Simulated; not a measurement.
# Er2Br2O2, PBE with spin-orbit coupling: a self-consistent calculation at fixed positions

Program: an electronic-structure code (development build), plane waves with its own PAW datasets. The cell is a known structure type with other elements put in, at an estimated volume. It was generated, and needn't be a real material.

## Input

Lengths are in Å, energies in eV and positions fractional. Keys for the starting density, mixing and convergence are left out.

```yaml
crystal:
  lattice:
    - [3.923021, 0.0, 0.0]
    - [0.0, 3.923021, 0.0]
    - [0.0, 0.0, 7.530781]
  atoms:
    - { symbol: Er, position: [0.0, 0.5, 0.1789], spin: 3, spin_axis: [0.98184, -0.06396, 0.17859] }
    - { symbol: Er, position: [0.5, 0.0, 0.8211], spin: 3, spin_axis: [0.98184, -0.06396, 0.17859] }
    - { symbol: Br, position: [0.0, 0.5, 0.6183] }
    - { symbol: Br, position: [0.5, 0.0, 0.3817] }
    - { symbol: O, position: [0.0, 0.0, 0.0] }
    - { symbol: O, position: [0.5, 0.5, 0.0] }
kpoints:
  mp_grid: { grid: [5, 5, 3], shift: [0.5, 0.5, 0.0] }
magnetization:
  noncollinear: true
  spin_orbit: true
scf:
  occupations: { method: methfessel_paxton, width: 0.0234 }
hamiltonian:
  pseudopotentials: { kind: paw_fr }
  xc: pbe
basis:
  ecutwfc: 420
```

## Result

- Free energy: -30914.8438 eV per cell, -5152.4740 eV per atom (its zero depends on the PAW datasets)
- Energy extrapolated to zero smearing: -30914.8438 eV per cell
- Valence electrons: 70
- k-points at the start of the run: 38
- Spin: spinor wavefunctions
- Total spin moment of the cell: about (2.3, -0.1, 4.8) μB

Electrons near each atom are the smooth valence density's integral over a sphere (radii in Å: Er 1.40, Br 1.40, O 0.95). The spheres may overlap, only waves up to 11 Å⁻¹ are summed, and the values aren't ionic charges. The spin moments are the program's own, under a smooth weight round each atom that overlaps its neighbours', so an atom can show some of a neighbour's spin and they needn't add up to the total.

| Atom | Electrons | Spin moment (x, y, z), μB |
|---|---|---|
| Er 1 | 19.75 | 1.04, -0.03, 2.20 |
| Er 2 | 19.75 | 1.04, -0.03, 2.20 |
| Br 3 | 6.14 | 0.01, 0.00, 0.01 |
| Br 4 | 6.14 | 0.01, 0.00, 0.01 |
| O 5 | 5.62 | 0.06, 0.00, 0.15 |
| O 6 | 5.62 | 0.06, 0.00, 0.15 |

Long-wave Fourier components of the smooth valence density, as its integral over the cell times exp(-iG·r), in electrons:

| h k l | d, Å | Re | Im |
|---|---|---|---|
| 0 0 1 | 7.531 | 20.1 | 0.00 |
| 0 0 2 | 3.765 | -9.47 | 0.00 |
| 0 1 1 | 3.479 | 0.00 | 23.3 |
| 0 1 -1 | 3.479 | 0.00 | -23.3 |
| 1 0 1 | 3.479 | 0.00 | -23.3 |
| 1 0 -1 | 3.479 | 0.00 | 23.3 |
| 1 1 0 | 2.774 | -23.6 | 0.00 |
| 1 -1 0 | 2.774 | -23.6 | 0.00 |
| 0 1 2 | 2.717 | 0.00 | 25.6 |
| 0 1 -2 | 2.717 | 0.00 | -25.6 |
| 1 0 2 | 2.717 | 0.00 | -25.6 |
| 1 0 -2 | 2.717 | 0.00 | 25.7 |
| 0 0 3 | 2.510 | -14.5 | 0.00 |
| 1 1 2 | 2.233 | 21.1 | 0.00 |

This state isn't known to be the ground state. An open f shell has many self-consistent states, and a run often ends in a higher one.
